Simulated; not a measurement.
# I2Te2Bi2, a composed functional: a self-consistent calculation at fixed positions

Program: an electronic-structure code (development build), plane waves with its own PAW datasets. The cell is a crystal's, with a point defect. It was generated, and needn't be a real material.

## Input

Lengths are in Å, energies in eV and positions fractional. Keys for the starting density, mixing and convergence are left out.

```yaml
crystal:
  lattice:
    - [6.627322, 3.698431, 0.188234]
    - [-2.244879, 3.760389, -0.056803]
    - [4.628787, -0.022886, 6.958228]
  atoms:
    - { symbol: I, position: [0.11028, 0.224998, 0.387557] }
    - { symbol: Te, position: [0.617131, 0.768906, 0.411139] }
    - { symbol: I, position: [0.279771, 0.392368, 0.757164] }
    - { symbol: Te, position: [0.782306, 0.963665, 0.742635] }
    - { symbol: Bi, position: [0.007719, 0.993994, 0.960528] }
    - { symbol: Bi, position: [0.493825, 0.420278, 0.982431] }
kpoints:
  mp_grid: { grid: [2, 3, 2], shift: [0, 0, 0] }
magnetization:
  spin_polarized: false
scf:
  occupations: { method: fermi_dirac }
hamiltonian:
  pseudopotentials: { kind: paw }
  xc:
    exchange: pbe
    correlation: pbe
    exx: { coeff: 0.42, omega: 0.222 }
basis:
  ecutwfc: 420
```

## Result

The hybrid ran on the mesh above. Its free energy and density were then corrected to a 3×4×3 mesh, by adding the change that a PBE run showed between the two meshes.

- Free energy: -53818.9754 eV per cell, -8969.8292 eV per atom (its zero depends on the PAW datasets)
- Valence electrons: 96
- k-points at the start of the run: 8
- Spin: not polarised

Electrons near each atom are the smooth valence density's integral over a sphere (radii in Å: I 1.40, Te 1.40, Bi 1.40). The spheres may overlap, only waves up to 11 Å⁻¹ are summed, and the values aren't ionic charges.

| Atom | Electrons |
|---|---|
| I 1 | 15.05 |
| Te 2 | 13.92 |
| I 3 | 15.09 |
| Te 4 | 14.14 |
| Bi 5 | 12.68 |
| Bi 6 | 12.78 |

Long-wave Fourier components of the smooth valence density, as its integral over the cell times exp(-iG·r), in electrons:

| h k l | d, Å | Re | Im |
|---|---|---|---|
| 0 0 1 | 6.828 | 1.45 | 16.1 |
| 1 0 1 | 6.770 | -0.65 | -3.31 |
| 1 0 0 | 6.493 | 1.16 | -2.16 |
| 0 1 -1 | 4.198 | -6.40 | -6.57 |
| 0 1 0 | 4.138 | 6.25 | -10.5 |
| 1 0 2 | 3.990 | -0.01 | 6.03 |
| 1 -1 1 | 3.837 | -1.46 | -11.2 |
| 1 0 -1 | 3.820 | -0.36 | -2.03 |
| 2 0 1 | 3.790 | -5.84 | -1.74 |
| 1 1 0 | 3.745 | -2.53 | 8.72 |
| 1 -1 2 | 3.414 | -6.76 | 3.82 |
| 0 0 2 | 3.414 | 1.34 | 26.9 |
| 2 0 2 | 3.385 | 57.0 | -5.43 |
| 1 1 1 | 3.287 | -3.57 | 22.3 |

This state isn't known to be the ground state.
